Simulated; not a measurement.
# Nb2Cu4O6, BLYP: a self-consistent calculation at fixed positions

Program: an electronic-structure code (development build), plane waves with its own PAW datasets. The cell is a known structure type with other elements put in, at an estimated volume. It was generated, and needn't be a real material.

## Input

Lengths are in Å, energies in eV and positions fractional. Keys for the starting density, mixing and convergence are left out.

```yaml
crystal:
  lattice:
    - [4.03900548, 0.0, 0.0]
    - [0.0, 9.44117528, 0.0]
    - [0.0, 0.0, 3.22110649]
  atoms:
    - { symbol: Nb, position: [0.25, 0.25, 0.369] }
    - { symbol: Nb, position: [0.75, 0.75, 0.631] }
    - { symbol: Cu, position: [0.75, 0.086, 0.82] }
    - { symbol: Cu, position: [0.75, 0.414, 0.82] }
    - { symbol: Cu, position: [0.25, 0.914, 0.18] }
    - { symbol: Cu, position: [0.25, 0.586, 0.18] }
    - { symbol: O, position: [0.75, 0.25, 0.453] }
    - { symbol: O, position: [0.25, 0.75, 0.547] }
    - { symbol: O, position: [0.25, 0.094, 0.869] }
    - { symbol: O, position: [0.25, 0.406, 0.869] }
    - { symbol: O, position: [0.75, 0.906, 0.131] }
    - { symbol: O, position: [0.75, 0.594, 0.131] }
kpoints:
  mp_grid: { grid: [5, 2, 6], shift: [0.5, 0.5, 0.0] }
magnetization:
  spin_polarized: false
scf:
  occupations: { method: cold, width: 0.0321 }
  lower_state_search: "off"
hamiltonian:
  pseudopotentials: { kind: paw }
  xc: blyp
basis:
  ecutwfc: 420
```

## Result

- Free energy: -39080.2860 eV per cell, -3256.6905 eV per atom (its zero depends on the PAW datasets)
- Energy extrapolated to zero smearing: -39080.2859 eV per cell
- Valence electrons: 138
- k-points at the start of the run: 12
- Spin: not polarised

Electrons near each atom are the smooth valence density's integral over a sphere (radii in Å: Nb 1.40, Cu 1.40, O 0.95). The spheres may overlap, only waves up to 11 Å⁻¹ are summed, and the values aren't ionic charges.

| Atom | Electrons |
|---|---|
| Nb 1 | 11.60 |
| Nb 2 | 11.60 |
| Cu 3 | 19.08 |
| Cu 4 | 19.08 |
| Cu 5 | 19.08 |
| Cu 6 | 19.08 |
| O 7 | 5.85 |
| O 8 | 5.85 |
| O 9 | 5.77 |
| O 10 | 5.77 |
| O 11 | 5.77 |
| O 12 | 5.77 |

Long-wave Fourier components of the smooth valence density, as its integral over the cell times exp(-iG·r), in electrons:

| h k l | d, Å | Re | Im |
|---|---|---|---|
| 0 2 0 | 4.721 | 10.1 | 0.00 |
| 1 1 0 | 3.713 | 15.0 | 0.00 |
| 1 -1 0 | 3.713 | -15.0 | 0.00 |
| 0 0 1 | 3.221 | 19.5 | 0.00 |
| 0 1 1 | 3.049 | 22.0 | 0.00 |
| 0 1 -1 | 3.049 | -22.0 | 0.00 |
| 0 2 1 | 2.661 | 31.0 | 0.00 |
| 0 2 -1 | 2.661 | 31.0 | 0.00 |
| 1 0 1 | 2.518 | -42.6 | 0.00 |
| 1 0 -1 | 2.518 | 42.6 | 0.00 |
| 1 3 0 | 2.482 | 40.7 | 0.00 |
| 1 -3 0 | 2.482 | -40.7 | 0.00 |
| 1 1 1 | 2.433 | 5.56 | 0.00 |
| 1 1 -1 | 2.433 | 5.56 | 0.00 |

This state isn't known to be the ground state.
